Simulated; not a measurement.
# Se2Rb2, a composed functional: a self-consistent calculation at fixed positions

Program: an electronic-structure code (development build), plane waves with its own PAW datasets. The cell is a crystal's, with a point defect. It was generated, and needn't be a real material.

## Input

Lengths are in Å, energies in eV and positions fractional. Keys for the starting density, mixing and convergence are left out.

```yaml
crystal:
  lattice:
    - [0.002464, 0.000413, 3.805243]
    - [5.172514, -3.844417, 1.905546]
    - [5.166459, 3.839581, -1.898866]
  atoms:
    - { symbol: Se, position: [0.693282, 0.799178, 0.179373] }
    - { symbol: Se, position: [0.295986, 0.185712, 0.800097] }
    - { symbol: Rb, position: [0.528985, 0.680141, 0.674148] }
    - { symbol: Rb, position: [0.472537, 0.277543, 0.325168] }
kpoints:
  mp_grid: { grid: [5, 3, 3], shift: [0.0, 0.0, 0.5] }
magnetization:
  spin_polarized: false
scf:
  occupations: { method: fermi_dirac }
  lower_state_search: "off"
hamiltonian:
  pseudopotentials: { kind: paw }
  xc: { exchange: r2scan, correlation: pbe }
basis:
  ecutwfc: 500
```

## Result

- Free energy: -17513.2857 eV per cell, -4378.3214 eV per atom (its zero depends on the PAW datasets)
- Energy extrapolated to zero smearing: -17513.2406 eV per cell
- Valence electrons: 50
- k-points at the start of the run: 23
- Spin: not polarised

Electrons near each atom are the smooth valence density's integral over a sphere (radii in Å: Se 1.40, Rb 1.40). The spheres may overlap, only waves up to 11 Å⁻¹ are summed, and the values aren't ionic charges.

| Atom | Electrons |
|---|---|
| Se 1 | 14.78 |
| Se 2 | 14.79 |
| Rb 3 | 7.47 |
| Rb 4 | 7.47 |

Long-wave Fourier components of the smooth valence density, as the integral over the cell of the density times exp(-iG·r), in electrons:

| h k l | d, Å | Re | Im |
|---|---|---|---|
| 0 1 0 | 6.170 | 5.94 | -0.09 |
| 0 0 1 | 6.165 | 4.30 | 0.69 |
| 0 1 1 | 5.170 | 18.6 | 1.87 |
| 0 1 -1 | 3.842 | -8.38 | 1.71 |
| 1 1 0 | 3.573 | -22.6 | -1.78 |
| 1 0 -1 | 3.570 | -17.8 | 0.69 |
| 1 0 0 | 3.410 | -17.0 | -0.21 |
| 1 1 -1 | 3.410 | -18.5 | -1.30 |
| 0 2 1 | 3.146 | 14.7 | 3.22 |
| 0 1 2 | 3.143 | 16.8 | 2.68 |
| 0 2 0 | 3.085 | -23.6 | -3.46 |
| 0 0 2 | 3.082 | -21.1 | -2.10 |
| 1 2 0 | 2.848 | -0.94 | 0.82 |
| 1 1 1 | 2.848 | -0.51 | -0.18 |

This state isn't known to be the ground state.
